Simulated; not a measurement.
# SrSnHS, PBE: a self-consistent calculation at fixed positions

Program: an electronic-structure code (development build), plane waves with its own PAW datasets. The cell is a known structure type with other elements put in, then strained and with its atoms displaced. It was generated, and needn't be a real material.

## Input

Lengths are in Å, energies in eV and positions fractional. Keys for the starting density, mixing and convergence are left out.

```yaml
crystal:
  lattice:
    - [4.411264, -0.05963, -0.013626]
    - [-2.257273, 3.825882, -0.025613]
    - [-0.015779, -0.043359, 5.210013]
  atoms:
    - { symbol: Sr, position: [0.993148, 0.98897, 0.001177] }
    - { symbol: Sn, position: [0.32221, 0.652503, 0.453724] }
    - { symbol: H, position: [0.666837, 0.334327, 0.936384] }
    - { symbol: S, position: [0.659315, 0.332154, 0.600888] }
kpoints:
  mp_grid: { grid: [5, 5, 4], shift: [0.5, 0.5, 0.0] }
magnetization:
  spin_polarized: false
scf:
  occupations: { method: fermi_dirac }
  lower_state_search: "off"
hamiltonian:
  pseudopotentials: { kind: paw }
  xc: pbe
basis:
  ecutwfc: 420
```

## Result

- Free energy: -10486.7971 eV per cell, -2621.6993 eV per atom (its zero depends on the PAW datasets)
- Energy extrapolated to zero smearing: -10486.7731 eV per cell
- Valence electrons: 31
- k-points at the start of the run: 51
- Spin: not polarised

Electrons near each atom are the smooth valence density's integral over a sphere (radii in Å: Sr 1.40, Sn 1.40, H 0.66, S 1.32). The spheres may overlap, only waves up to 11 Å⁻¹ are summed, and the values aren't ionic charges.

| Atom | Electrons |
|---|---|
| Sr 1 | 8.02 |
| Sn 2 | 12.25 |
| H 3 | 0.62 |
| S 4 | 5.33 |

Long-wave Fourier components of the smooth valence density, as its integral over the cell times exp(-iG·r), in electrons:

| h k l | d, Å | Re | Im |
|---|---|---|---|
| 0 0 1 | 5.209 | -6.38 | -0.33 |
| 1 -1 0 | 3.859 | -0.97 | 4.50 |
| 0 1 0 | 3.795 | -2.00 | 4.54 |
| 1 0 0 | 3.769 | -0.82 | -4.75 |
| 1 -1 1 | 3.105 | 13.1 | -5.46 |
| 1 -1 -1 | 3.096 | 5.61 | -6.04 |
| 0 1 -1 | 3.092 | 6.54 | -5.32 |
| 1 0 -1 | 3.074 | 12.7 | 6.01 |
| 0 1 1 | 3.043 | 13.4 | -4.35 |
| 1 0 1 | 3.033 | 5.30 | 6.10 |
| 0 0 2 | 2.605 | 10.7 | 2.25 |
| 1 -2 0 | 2.221 | 10.6 | -0.88 |
| 2 -1 0 | 2.205 | 10.5 | 0.45 |
| 1 1 0 | 2.169 | 10.1 | 1.29 |

This state isn't known to be the ground state.
